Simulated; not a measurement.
# Pb4Tb2, a composed functional: a self-consistent calculation at fixed positions

Program: an electronic-structure code (development build), plane waves with its own PAW datasets. The cell is a known structure type with other elements put in, at an estimated volume. It was generated, and needn't be a real material.

## Input

Lengths are in Å, energies in eV and positions fractional. Keys for the starting density, mixing and convergence are left out.

```yaml
crystal:
  lattice:
    - [-3.658151, 3.658151, 3.115491]
    - [3.658151, -3.658151, 3.115491]
    - [3.658151, 3.658151, -3.115491]
  atoms:
    - { symbol: Pb, position: [0.658, 0.158, 0.816] }
    - { symbol: Pb, position: [0.158, 0.342, 0.5] }
    - { symbol: Pb, position: [0.342, 0.842, 0.184] }
    - { symbol: Pb, position: [0.842, 0.658, 0.5] }
    - { symbol: Tb, position: [0.25, 0.25, 0.0] }
    - { symbol: Tb, position: [0.75, 0.75, 0.0] }
kpoints:
  mp_grid: { grid: [4, 4, 4], shift: [0.5, 0.5, 0.5] }
magnetization:
  spin_polarized: false
scf:
  occupations: { method: fermi_dirac }
hamiltonian:
  pseudopotentials: { kind: paw }
  xc: { exchange: r2scan, correlation: pbe }
basis:
  ecutwfc: 500
```

## Result

- Free energy: -67577.1643 eV per cell, -11262.8607 eV per atom (its zero depends on the PAW datasets)
- Energy extrapolated to zero smearing: -67577.0396 eV per cell
- Valence electrons: 94
- k-points at the start of the run: 32 (the crystal's symmetry wasn't imposed)
- Spin: not polarised

Electrons near each atom are the smooth valence density's integral over a sphere (radii in Å: Pb 1.40, Tb 1.40). The spheres may overlap, only waves up to 11 Å⁻¹ are summed, and the values aren't ionic charges.

| Atom | Electrons |
|---|---|
| Pb 1 | 12.09 |
| Pb 2 | 12.09 |
| Pb 3 | 12.09 |
| Pb 4 | 12.09 |
| Tb 5 | 16.92 |
| Tb 6 | 16.92 |

Long-wave Fourier components of the smooth valence density, as its integral over the cell times exp(-iG·r), in electrons:

| h k l | d, Å | Re | Im |
|---|---|---|---|
| 0 0 1 | 5.173 | 18.0 | 0.00 |
| 1 -1 0 | 5.173 | 18.0 | 0.00 |
| 1 -1 1 | 3.658 | 11.9 | 0.00 |
| 1 -1 -1 | 3.658 | 11.9 | 0.00 |
| 1 1 -1 | 3.115 | 7.61 | 0.00 |
| 0 1 1 | 2.897 | 22.1 | 0.01 |
| 0 1 -2 | 2.897 | -22.1 | -0.01 |
| 1 0 1 | 2.897 | -22.1 | -0.01 |
| 1 0 -2 | 2.897 | 22.1 | 0.01 |
| 1 -2 0 | 2.897 | -22.1 | -0.01 |
| 1 -2 1 | 2.897 | 22.1 | 0.01 |
| 2 -1 0 | 2.897 | 22.1 | -0.01 |
| 2 -1 -1 | 2.897 | -22.1 | 0.01 |
| 0 2 -1 | 2.669 | -28.7 | 0.00 |

This state isn't known to be the ground state.
